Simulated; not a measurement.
# K4PbCd2, a composed functional: a self-consistent calculation at fixed positions

Program: an electronic-structure code (development build), plane waves with its own PAW datasets. The cell is a crystal's, with a point defect. It was generated, and needn't be a real material.

## Input

Lengths are in Å, energies in eV and positions fractional. Keys for the starting density, mixing and convergence are left out.

```yaml
crystal:
  lattice:
    - [-6.579519, -0.000948, -0.002497]
    - [0.001487, -4.3711, 5.57499]
    - [0.002749, 4.376795, 5.579462]
  atoms:
    - { symbol: K, position: [0.695329, 0.315214, 0.997422] }
    - { symbol: K, position: [0.252086, 0.035391, 0.347096] }
    - { symbol: K, position: [0.709691, 0.934447, 0.689584] }
    - { symbol: K, position: [0.283331, 0.702751, 0.923751] }
    - { symbol: Pb, position: [0.311222, 0.217661, 0.785026] }
    - { symbol: Cd, position: [0.028071, 0.506686, 0.462186] }
    - { symbol: Cd, position: [0.538492, 0.523991, 0.452992] }
kpoints:
  mp_grid: { grid: [3, 3, 3], shift: [0.5, 0.5, 0.0] }
magnetization:
  spin_polarized: false
scf:
  occupations: { method: gaussian, width: 0.0137 }
  lower_state_search: "off"
hamiltonian:
  pseudopotentials: { kind: paw }
  xc: { exchange: r2scan, correlation: pbesol }
basis:
  ecutwfc: 500
```

## Result

- Free energy: -34671.9071 eV per cell, -4953.1296 eV per atom (its zero depends on the PAW datasets)
- Energy extrapolated to zero smearing: -34671.9069 eV per cell
- Valence electrons: 90
- k-points at the start of the run: 14
- Spin: not polarised

Electrons near each atom are the smooth valence density's integral over a sphere (radii in Å: K 1.40, Pb 1.40, Cd 1.40). The spheres may overlap, only waves up to 11 Å⁻¹ are summed, and the values aren't ionic charges.

| Atom | Electrons |
|---|---|
| K 1 | 7.85 |
| K 2 | 7.82 |
| K 3 | 7.83 |
| K 4 | 7.83 |
| Pb 5 | 12.06 |
| Cd 6 | 18.59 |
| Cd 7 | 18.61 |

Long-wave Fourier components of the smooth valence density, as its integral over the cell times exp(-iG·r), in electrons:

| h k l | d, Å | Re | Im |
|---|---|---|---|
| 0 0 1 | 6.887 | -25.4 | 6.90 |
| 0 1 0 | 6.880 | -24.8 | -6.94 |
| 1 0 0 | 6.580 | -10.5 | -10.9 |
| 0 1 1 | 5.577 | 28.3 | 4.48 |
| 1 0 -1 | 4.759 | -5.86 | 3.96 |
| 1 0 1 | 4.756 | -2.56 | -6.58 |
| 1 -1 0 | 4.756 | 0.73 | -6.61 |
| 1 1 0 | 4.755 | -3.87 | -2.06 |
| 0 1 -1 | 4.374 | 17.1 | -16.1 |
| 1 -1 -1 | 4.256 | -1.98 | -6.61 |
| 1 1 1 | 4.253 | 0.41 | -4.88 |
| 1 1 -1 | 3.643 | 23.9 | 12.9 |
| 1 -1 1 | 3.642 | -14.5 | 1.82 |
| 0 0 2 | 3.443 | 20.2 | 24.6 |

This state isn't known to be the ground state.
